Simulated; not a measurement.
# O8Cr2Ga2, BLYP: a self-consistent calculation at fixed positions

Program: an electronic-structure code (development build), plane waves with its own PAW datasets. The cell is a known structure type with other elements put in, then strained and with its atoms displaced. It was generated, and needn't be a real material.

## Input

Lengths are in Å, energies in eV and positions fractional. Keys for the starting density, mixing and convergence are left out.

```yaml
crystal:
  lattice:
    - [-2.0e-06, 3.655102, 0.041243]
    - [6.270336, -1.827555, -0.203257]
    - [2.195518, -0.068461, -6.333726]
  atoms:
    - { symbol: O, position: [0.10587, 0.262478, 0.482264] }
    - { symbol: O, position: [0.83653, 0.722436, 0.486835] }
    - { symbol: O, position: [0.265365, 0.515702, 0.850517] }
    - { symbol: O, position: [0.706228, 0.475677, 0.150893] }
    - { symbol: Cr, position: [0.079991, 0.214698, 0.760836] }
    - { symbol: Cr, position: [0.916344, 0.79207, 0.226838] }
    - { symbol: O, position: [0.376812, 0.718411, 0.209057] }
    - { symbol: O, position: [0.689725, 0.304047, 0.78236] }
    - { symbol: O, position: [0.082451, 0.126991, 0.118154] }
    - { symbol: O, position: [0.986804, 0.888983, 0.875228] }
    - { symbol: Ga, position: [0.178092, 0.383343, 0.189011] }
    - { symbol: Ga, position: [0.829946, 0.625525, 0.802428] }
kpoints:
  mp_grid: { grid: [5, 3, 3], shift: [0.5, 0.0, 0.0] }
magnetization:
  spin_polarized: false
scf:
  occupations: { method: fermi_dirac }
  lower_state_search: "off"
hamiltonian:
  pseudopotentials: { kind: paw }
  xc: blyp
basis:
  ecutwfc: 420
```

## Result

- Free energy: -18908.9577 eV per cell, -1575.7465 eV per atom (its zero depends on the PAW datasets)
- Energy extrapolated to zero smearing: -18908.8134 eV per cell
- Valence electrons: 102
- k-points at the start of the run: 23
- Spin: not polarised

Electrons near each atom are the smooth valence density's integral over a sphere (radii in Å: O 0.95, Cr 1.40, Ga 1.40). The spheres may overlap, only waves up to 11 Å⁻¹ are summed, and the values aren't ionic charges.

| Atom | Electrons |
|---|---|
| O 1 | 5.64 |
| O 2 | 5.69 |
| O 3 | 5.73 |
| O 4 | 5.74 |
| Cr 5 | 14.45 |
| Cr 6 | 14.63 |
| O 7 | 5.66 |
| O 8 | 5.71 |
| O 9 | 5.65 |
| O 10 | 5.65 |
| Ga 11 | 13.29 |
| Ga 12 | 12.84 |

Long-wave Fourier components of the smooth valence density, as its integral over the cell times exp(-iG·r), in electrons:

| h k l | d, Å | Re | Im |
|---|---|---|---|
| 0 0 1 | 6.266 | 16.9 | -0.63 |
| 0 1 0 | 5.864 | -17.9 | -0.28 |
| 0 1 1 | 5.328 | 7.40 | 0.05 |
| 0 1 -1 | 3.679 | -14.8 | 0.81 |
| 1 0 0 | 3.497 | 34.5 | 0.06 |
| 1 -1 0 | 3.482 | 28.2 | 0.82 |
| 0 1 2 | 3.291 | 2.20 | -0.28 |
| 1 -1 -1 | 3.221 | -2.86 | 1.31 |
| 1 0 1 | 3.170 | -5.10 | 0.14 |
| 0 0 2 | 3.133 | -33.8 | -0.79 |
| 0 2 1 | 3.114 | 28.0 | 2.69 |
| 1 0 -1 | 2.949 | 10.2 | -5.24 |
| 0 2 0 | 2.932 | -21.7 | 1.28 |
| 1 -1 1 | 2.892 | 6.91 | -3.76 |

This state isn't known to be the ground state.
